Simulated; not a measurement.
# PbNiF6, PBE: a self-consistent calculation at fixed positions

Program: an electronic-structure code (development build), plane waves with its own PAW datasets. The cell matches entry 1527520 of the Crystallography Open Database, at 0.982 times its volume per atom.

## Input

Lengths are in Å, energies in eV and positions fractional. Keys for the starting density, mixing and convergence are left out.

```yaml
crystal:
  lattice:
    - [2.589065, 4.484389, 0.0]
    - [-2.589065, 4.484389, 0.0]
    - [0.0, -2.98959, 4.638123]
  atoms:
    - { symbol: Pb, position: [0.5, 0.5, 0.5] }
    - { symbol: Ni, position: [0.0, 0.0, 0.0] }
    - { symbol: F, position: [0.239, 0.619, 0.76] }
    - { symbol: F, position: [0.902, 0.239, 0.76] }
    - { symbol: F, position: [0.619, 0.902, 0.76] }
    - { symbol: F, position: [0.761, 0.381, 0.24] }
    - { symbol: F, position: [0.098, 0.761, 0.24] }
    - { symbol: F, position: [0.381, 0.098, 0.24] }
kpoints:
  mp_grid: { grid: [4, 4, 4], shift: [0.0, 0.0, 0.0] }
magnetization:
  spin_polarized: false
scf:
  occupations: { method: fermi_dirac }
  lower_state_search: "off"
hamiltonian:
  pseudopotentials: { kind: paw }
  xc: pbe
basis:
  ecutwfc: 420
```

## Result

- Free energy: -22593.5564 eV per cell, -2824.1946 eV per atom (its zero depends on the PAW datasets)
- Energy extrapolated to zero smearing: -22593.4768 eV per cell
- Valence electrons: 74
- k-points at the start of the run: 14
- Spin: not polarised

Electrons near each atom are the smooth valence density's integral over a sphere (radii in Å: Pb 1.40, Ni 1.38, F 0.96). The spheres may overlap, only waves up to 11 Å⁻¹ are summed, and the values aren't ionic charges.

| Atom | Electrons |
|---|---|
| Pb 1 | 12.16 |
| Ni 2 | 17.91 |
| F 3 | 6.69 |
| F 4 | 6.69 |
| F 5 | 6.69 |
| F 6 | 6.69 |
| F 7 | 6.69 |
| F 8 | 6.69 |

Long-wave Fourier components of the smooth valence density, as its integral over the cell times exp(-iG·r), in electrons:

| h k l | d, Å | Re | Im |
|---|---|---|---|
| 0 0 1 | 4.638 | 7.78 | 0.00 |
| 1 0 0 | 4.268 | 7.41 | 0.00 |
| 0 1 0 | 4.268 | 7.41 | 0.00 |
| 1 1 -1 | 4.268 | 7.41 | 0.00 |
| 1 0 -1 | 3.769 | 26.7 | 0.00 |
| 0 1 -1 | 3.769 | 26.7 | 0.00 |
| 1 1 0 | 3.769 | 26.7 | 0.00 |
| 1 0 1 | 2.749 | 17.0 | 0.00 |
| 1 1 -2 | 2.749 | 17.0 | 0.00 |
| 0 1 1 | 2.749 | 17.0 | 0.00 |
| 1 -1 0 | 2.589 | 4.32 | 0.00 |
| 2 1 -1 | 2.589 | 4.32 | 0.00 |
| 1 2 -1 | 2.589 | 4.32 | 0.00 |
| 0 1 -2 | 2.365 | 5.01 | 0.00 |

This state isn't known to be the ground state.
